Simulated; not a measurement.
# K2CdSe2O6, r2SCAN: a self-consistent calculation at fixed positions

Program: an electronic-structure code (development build), plane waves with its own PAW datasets. The cell is disordered. It was generated, and needn't be a real material.

## Input

Lengths are in Å, energies in eV and positions fractional. Keys for the starting density, mixing and convergence are left out.

```yaml
crystal:
  lattice:
    - [5.387524, -0.652551, -0.473748]
    - [-0.602714, 6.007786, 0.277474]
    - [0.17788, 0.557949, 6.031738]
  atoms:
    - { symbol: K, position: [0.372464, 0.901659, 0.544635] }
    - { symbol: K, position: [0.073676, 0.376517, 0.312019] }
    - { symbol: Cd, position: [0.814746, 0.172823, 0.859335] }
    - { symbol: Se, position: [0.972577, 0.743904, 0.918816] }
    - { symbol: Se, position: [0.50203, 0.534605, 0.928528] }
    - { symbol: O, position: [0.414796, 0.896291, 0.006455] }
    - { symbol: O, position: [0.145728, 0.004665, 0.131451] }
    - { symbol: O, position: [0.239926, 0.244975, 0.745987] }
    - { symbol: O, position: [0.575655, 0.542575, 0.446352] }
    - { symbol: O, position: [0.856075, 0.863691, 0.454023] }
    - { symbol: O, position: [0.877709, 0.579711, 0.615879] }
kpoints:
  mp_grid: { grid: [4, 3, 3], shift: [0.5, 0.0, 0.0] }
magnetization:
  spin_polarized: false
scf:
  occupations: { method: fermi_dirac }
  lower_state_search: "off"
hamiltonian:
  pseudopotentials: { kind: paw }
  xc: r2scan
basis:
  ecutwfc: 500
```

## Result

- Free energy: -25701.7970 eV per cell, -2336.5270 eV per atom (its zero depends on the PAW datasets)
- Energy extrapolated to zero smearing: -25701.6242 eV per cell
- Valence electrons: 106
- k-points at the start of the run: 18
- Spin: not polarised

Electrons near each atom are the smooth valence density's integral over a sphere (radii in Å: K 1.40, Cd 1.40, Se 1.40, O 0.95). The spheres may overlap, only waves up to 11 Å⁻¹ are summed, and the values aren't ionic charges.

| Atom | Electrons |
|---|---|
| K 1 | 7.89 |
| K 2 | 7.86 |
| Cd 3 | 18.42 |
| Se 4 | 14.82 |
| Se 5 | 14.66 |
| O 6 | 5.33 |
| O 7 | 5.36 |
| O 8 | 5.38 |
| O 9 | 5.26 |
| O 10 | 5.27 |
| O 11 | 5.34 |

Long-wave Fourier components of the smooth valence density, as its integral over the cell times exp(-iG·r), in electrons:

| h k l | d, Å | Re | Im |
|---|---|---|---|
| 0 0 1 | 6.000 | 20.9 | 23.5 |
| 0 1 0 | 5.850 | -1.74 | 6.71 |
| 1 0 0 | 5.308 | 9.28 | 7.76 |
| 0 1 1 | 4.471 | 5.58 | -1.11 |
| 1 -1 0 | 4.433 | 8.06 | -1.65 |
| 1 0 -1 | 4.057 | 13.6 | 2.61 |
| 0 1 -1 | 3.954 | -1.45 | -0.55 |
| 1 0 1 | 3.899 | -9.96 | 3.06 |
| 1 -1 -1 | 3.803 | 0.42 | 2.54 |
| 1 1 0 | 3.568 | 11.5 | -6.19 |
| 1 -1 1 | 3.368 | 1.97 | -1.93 |
| 1 1 1 | 3.133 | 13.6 | 14.8 |
| 1 1 -1 | 3.004 | 25.8 | -2.09 |
| 0 0 2 | 3.000 | 17.4 | 27.5 |

This state isn't known to be the ground state.
